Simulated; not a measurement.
# Al4Ag4Te8, a composed functional: a self-consistent calculation at fixed positions

Program: an electronic-structure code (development build), plane waves with its own PAW datasets. The cell is a slab in vacuum. It was generated, and needn't be a real material.

## Input

Lengths are in Å, energies in eV and positions fractional. Keys for the starting density, mixing and convergence are left out.

```yaml
crystal:
  lattice:
    - [6.446371, 0.0, 0.0]
    - [3.220278, 6.824257, 0.0]
    - [0.0, 0.0, 27.26627578]
  atoms:
    - { symbol: Al, position: [0.378395, 0.177402, 0.37314139] }
    - { symbol: Al, position: [0.15648, 0.613617, 0.58427027] }
    - { symbol: Al, position: [0.699845, 0.585704, 0.31324835] }
    - { symbol: Al, position: [0.469135, 0.02224, 0.53902674] }
    - { symbol: Ag, position: [0.777996, 0.413678, 0.47694212] }
    - { symbol: Ag, position: [0.609802, 0.813383, 0.68825959] }
    - { symbol: Ag, position: [0.092506, 0.792801, 0.41540677] }
    - { symbol: Ag, position: [0.849464, 0.275952, 0.64253673] }
    - { symbol: Te, position: [0.321872, 0.87786, 0.35521905] }
    - { symbol: Te, position: [0.073344, 0.274399, 0.55362125] }
    - { symbol: Te, position: [0.040015, 0.470243, 0.39638432] }
    - { symbol: Te, position: [0.737406, 0.922226, 0.59737413] }
    - { symbol: Te, position: [0.692796, 0.096772, 0.44993917] }
    - { symbol: Te, position: [0.432417, 0.587079, 0.65041036] }
    - { symbol: Te, position: [0.637222, 0.25432, 0.31174041] }
    - { symbol: Te, position: [0.439147, 0.646358, 0.50137396] }
kpoints:
  mp_grid: { grid: [3, 3, 1], shift: [0.0, 0.5, 0.0] }
magnetization:
  spin_polarized: false
scf:
  occupations: { method: fermi_dirac }
  lower_state_search: "off"
hamiltonian:
  pseudopotentials: { kind: paw }
  xc: { exchange: slater, correlation: vwn5 }
efield:
  axis: 3
  dipole_correction: true
  amplitude: 0.181
basis:
  ecutwfc: 420
```

## Result

- Free energy: -86503.8566 eV per cell, -5406.4910 eV per atom (its zero depends on the PAW datasets)
- Energy extrapolated to zero smearing: -86503.7622 eV per cell
- Valence electrons: 216
- k-points at the start of the run: 5
- Spin: not polarised

Electrons near each atom are the smooth valence density's integral over a sphere (radii in Å: Al 1.40, Ag 1.40, Te 1.40). The spheres may overlap, only waves up to 11 Å⁻¹ are summed, and the values aren't ionic charges.

| Atom | Electrons |
|---|---|
| Al 1 | 2.24 |
| Al 2 | 1.87 |
| Al 3 | 1.71 |
| Al 4 | 2.27 |
| Ag 5 | 18.38 |
| Ag 6 | 17.92 |
| Ag 7 | 18.17 |
| Ag 8 | 17.91 |
| Te 9 | 14.27 |
| Te 10 | 14.18 |
| Te 11 | 14.21 |
| Te 12 | 14.31 |
| Te 13 | 14.10 |
| Te 14 | 14.22 |
| Te 15 | 14.14 |
| Te 16 | 14.30 |

Long-wave Fourier components of the smooth valence density, as its integral over the cell times exp(-iG·r), in electrons:

| h k l | d, Å | Re | Im |
|---|---|---|---|
| 0 0 1 | 27.266 | -159 | 2.81 |
| 0 0 2 | 13.633 | 41.1 | 2.18 |
| 0 0 3 | 9.089 | 38.7 | -15.5 |
| 0 1 0 | 6.824 | -9.59 | 3.05 |
| 0 0 4 | 6.817 | -37.2 | 28.2 |
| 0 1 1 | 6.620 | 0.71 | -1.60 |
| 0 1 -1 | 6.620 | 20.7 | 2.28 |
| 0 1 2 | 6.102 | -15.6 | -5.20 |
| 0 1 -2 | 6.102 | -9.43 | -9.45 |
| 1 0 0 | 5.830 | -9.38 | 34.4 |
| 1 1 0 | 5.828 | 26.9 | -22.2 |
| 1 0 1 | 5.701 | -24.4 | -32.6 |
| 1 0 -1 | 5.701 | 16.8 | -11.2 |
| 1 1 1 | 5.699 | -2.29 | 3.44 |

This state isn't known to be the ground state.
